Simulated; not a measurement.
# Ge2Cd2As4, PBE: a self-consistent calculation at fixed positions

Program: an electronic-structure code (development build), plane waves with its own PAW datasets. The cell is a known structure type with other elements put in, then strained and with its atoms displaced. It was generated, and needn't be a real material.

## Input

Lengths are in Å, energies in eV and positions fractional. Keys for the starting density, mixing and convergence are left out.

```yaml
crystal:
  lattice:
    - [0.055977, 5.888097, -0.041706]
    - [5.924962, 0.055977, 0.035822]
    - [2.956867, 3.011159, -5.418469]
  atoms:
    - { symbol: Ge, position: [0.49338, 0.490363, 0.018186] }
    - { symbol: Ge, position: [0.236142, 0.733368, 0.519386] }
    - { symbol: Cd, position: [0.94953, 0.020515, 0.020674] }
    - { symbol: Cd, position: [0.778839, 0.261703, 0.486707] }
    - { symbol: As, position: [0.376457, 0.427993, 0.75928] }
    - { symbol: As, position: [0.574077, 0.094102, 0.241524] }
    - { symbol: As, position: [0.881697, 0.835595, 0.725676] }
    - { symbol: As, position: [0.148506, 0.645368, 0.257633] }
kpoints:
  mp_grid: { grid: [4, 4, 4], shift: [0.5, 0.5, 0.5] }
magnetization:
  spin_polarized: false
scf:
  occupations: { method: fermi_dirac }
  lower_state_search: "off"
hamiltonian:
  pseudopotentials: { kind: paw }
  xc: pbe
basis:
  ecutwfc: 420
```

## Result

- Free energy: -44521.9724 eV per cell, -5565.2465 eV per atom (its zero depends on the PAW datasets)
- Energy extrapolated to zero smearing: -44521.9717 eV per cell
- Valence electrons: 128
- k-points at the start of the run: 32
- Spin: not polarised

Electrons near each atom are the smooth valence density's integral over a sphere (radii in Å: Ge 1.40, Cd 1.40, As 1.40). The spheres may overlap, only waves up to 11 Å⁻¹ are summed, and the values aren't ionic charges.

| Atom | Electrons |
|---|---|
| Ge 1 | 13.14 |
| Ge 2 | 13.49 |
| Cd 3 | 18.96 |
| Cd 4 | 18.78 |
| As 5 | 14.24 |
| As 6 | 14.47 |
| As 7 | 14.34 |
| As 8 | 14.24 |

Long-wave Fourier components of the smooth valence density, as its integral over the cell times exp(-iG·r), in electrons:

| h k l | d, Å | Re | Im |
|---|---|---|---|
| 0 0 1 | 5.415 | -1.25 | -3.72 |
| 0 1 0 | 5.225 | 0.40 | 0.31 |
| 1 0 1 | 5.204 | -3.46 | 1.94 |
| 0 1 1 | 5.170 | 1.20 | -9.30 |
| 1 0 0 | 5.141 | 4.91 | 4.91 |
| 1 1 1 | 4.216 | -0.59 | 5.84 |
| 1 -1 0 | 4.136 | -2.49 | 7.68 |
| 1 1 2 | 3.329 | 51.6 | -41.9 |
| 1 1 0 | 3.324 | 47.0 | 42.4 |
| 1 -1 1 | 3.317 | 45.5 | 43.7 |
| 1 -1 -1 | 3.257 | 46.3 | -33.7 |
| 0 1 -1 | 3.100 | 9.77 | 6.35 |
| 1 0 2 | 3.097 | 10.1 | 9.31 |
| 0 1 2 | 3.066 | 9.36 | -18.0 |

This state isn't known to be the ground state.
